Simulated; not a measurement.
# Ti2O4, revPBE0: a self-consistent calculation at fixed positions

Program: an electronic-structure code (development build), plane waves with its own PAW datasets. The cell matches entry 9007432 of the Crystallography Open Database, at 1.050 times its volume per atom.

## Input

Lengths are in Å, energies in eV and positions fractional. Keys for the starting density, mixing and convergence are left out.

```yaml
crystal:
  lattice:
    - [4.66899, 0.0, 0.0]
    - [0.0, 4.66899, 0.0]
    - [0.0, 0.0, 3.007301]
  atoms:
    - { symbol: Ti, position: [0.0, 0.0, 0.0], spin: 1.0 }
    - { symbol: Ti, position: [0.5, 0.5, 0.5], spin: -1.0 }
    - { symbol: O, position: [0.306, 0.306, 0.0], spin: 0.0 }
    - { symbol: O, position: [0.194, 0.806, 0.5], spin: 0.0 }
    - { symbol: O, position: [0.694, 0.694, 0.0], spin: 0.0 }
    - { symbol: O, position: [0.806, 0.194, 0.5], spin: 0.0 }
kpoints:
  mp_grid: { grid: [4, 4, 6], shift: [0, 0, 0] }
magnetization:
  spin_polarized: true
scf:
  occupations: { method: gaussian, width: 0.0491 }
hamiltonian:
  pseudopotentials: { kind: paw }
  xc: revpbe0
total_charge: 1
basis:
  ecutwfc: 420
```

## Result

- Free energy: -7292.1952 eV per cell, -1215.3659 eV per atom (its zero depends on the PAW datasets)
- Energy extrapolated to zero smearing: -7292.1949 eV per cell
- Valence electrons: 47
- k-points at the start of the run: 28
- Spin: collinear
- Total spin moment of the cell: about -1.0 μB

Electrons near each atom are the smooth valence density's integral over a sphere (radii in Å: Ti 1.40, O 0.95). The spheres may overlap, only waves up to 11 Å⁻¹ are summed, and the values aren't ionic charges. The spin moments are the program's own, from other spheres that don't overlap.

| Atom | Electrons | Spin moment, μB |
|---|---|---|
| Ti 1 | 11.41 | 0.09 |
| Ti 2 | 11.41 | 0.10 |
| O 3 | 5.67 | -0.30 |
| O 4 | 5.67 | -0.29 |
| O 5 | 5.67 | -0.30 |
| O 6 | 5.67 | -0.29 |

Long-wave Fourier components of the smooth valence density, as its integral over the cell times exp(-iG·r), in electrons:

| h k l | d, Å | Re | Im |
|---|---|---|---|
| 1 1 0 | 3.301 | 17.3 | 0.00 |
| 1 -1 0 | 3.301 | 17.3 | 0.00 |
| 0 1 1 | 2.528 | 6.69 | 0.00 |
| 0 1 -1 | 2.528 | 6.69 | 0.00 |
| 1 0 1 | 2.528 | 6.69 | 0.00 |
| 1 0 -1 | 2.528 | 6.69 | 0.00 |
| 0 2 0 | 2.334 | 0.23 | 0.00 |
| 2 0 0 | 2.334 | 0.23 | 0.00 |
| 1 1 1 | 2.223 | -12.1 | 0.00 |
| 1 1 -1 | 2.223 | -12.1 | 0.00 |
| 1 -1 1 | 2.223 | 12.1 | 0.00 |
| 1 -1 -1 | 2.223 | 12.1 | 0.00 |
| 1 2 0 | 2.088 | 7.78 | 0.00 |
| 1 -2 0 | 2.088 | -7.78 | 0.00 |

This state isn't known to be the ground state. A hybrid can settle in a wrong state on a partly filled d or f shell, so these values are doubtful.
